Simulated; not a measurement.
# NiBr2, ωPBEh: a self-consistent calculation at fixed positions

Program: an electronic-structure code (development build), plane waves with its own PAW datasets. The cell is a known structure type with other elements put in, then strained and with its atoms displaced. It was generated, and needn't be a real material.

## Input

Lengths are in Å, energies in eV and positions fractional. Keys for the starting density, mixing and convergence are left out.

```yaml
crystal:
  lattice:
    - [1.779688, 3.276361, -0.011907]
    - [-1.842741, 3.312764, -0.043074]
    - [0.051832, -0.052791, 6.367863]
  atoms:
    - { symbol: Ni, position: [0.98228, 0.039787, 0.988296] }
    - { symbol: Br, position: [0.427812, 0.255019, 0.261422] }
    - { symbol: Br, position: [0.670055, 0.641985, 0.693511] }
kpoints:
  mp_grid: { grid: [4, 3, 2], shift: [0, 0, 0] }
magnetization:
  spin_polarized: false
scf:
  occupations: { method: cold, width: 0.1674 }
hamiltonian:
  pseudopotentials: { kind: paw }
  xc: wpbeh
basis:
  ecutwfc: 420
```

## Result

The hybrid ran on the mesh above. Its free energy and density were then corrected to a 6×6×3 mesh, by adding the change that a PBE run showed between the two meshes.

- Free energy: -11407.1570 eV per cell, -3802.3857 eV per atom (its zero depends on the PAW datasets)
- Valence electrons: 32
- k-points at the start of the run: 14
- Spin: not polarised

Electrons near each atom are the smooth valence density's integral over a sphere (radii in Å: Ni 1.38, Br 1.40). The spheres may overlap, only waves up to 11 Å⁻¹ are summed, and the values aren't ionic charges.

| Atom | Electrons |
|---|---|
| Ni 1 | 16.89 |
| Br 2 | 6.01 |
| Br 3 | 5.97 |

Long-wave Fourier components of the smooth valence density, as the integral over the cell of the density times exp(-iG·r), in electrons:

| h k l | d, Å | Re | Im |
|---|---|---|---|
| 0 0 1 | 6.367 | 14.2 | 0.90 |
| 1 1 0 | 3.294 | 11.3 | -1.96 |
| 0 1 0 | 3.200 | 11.3 | -4.10 |
| 0 0 2 | 3.183 | 8.12 | 0.36 |
| 1 0 0 | 3.148 | 9.44 | 2.94 |
| 1 1 -1 | 2.945 | 8.62 | -2.26 |
| 1 1 1 | 2.906 | 18.3 | -0.07 |
| 0 1 -1 | 2.885 | 17.5 | -3.30 |
| 0 1 1 | 2.834 | 9.13 | -4.30 |
| 1 0 1 | 2.829 | 10.3 | 2.88 |
| 1 0 -1 | 2.814 | 16.9 | -1.26 |
| 1 1 -2 | 2.308 | 13.3 | -3.86 |
| 0 1 -2 | 2.283 | 10.5 | -4.48 |
| 1 1 2 | 2.271 | 11.5 | 0.06 |

A later search on this cell and these settings reached a state 151 meV per atom lower, so the state above isn't the ground state. Spin polarisation was switched off, and a magnetic state may lie much lower.
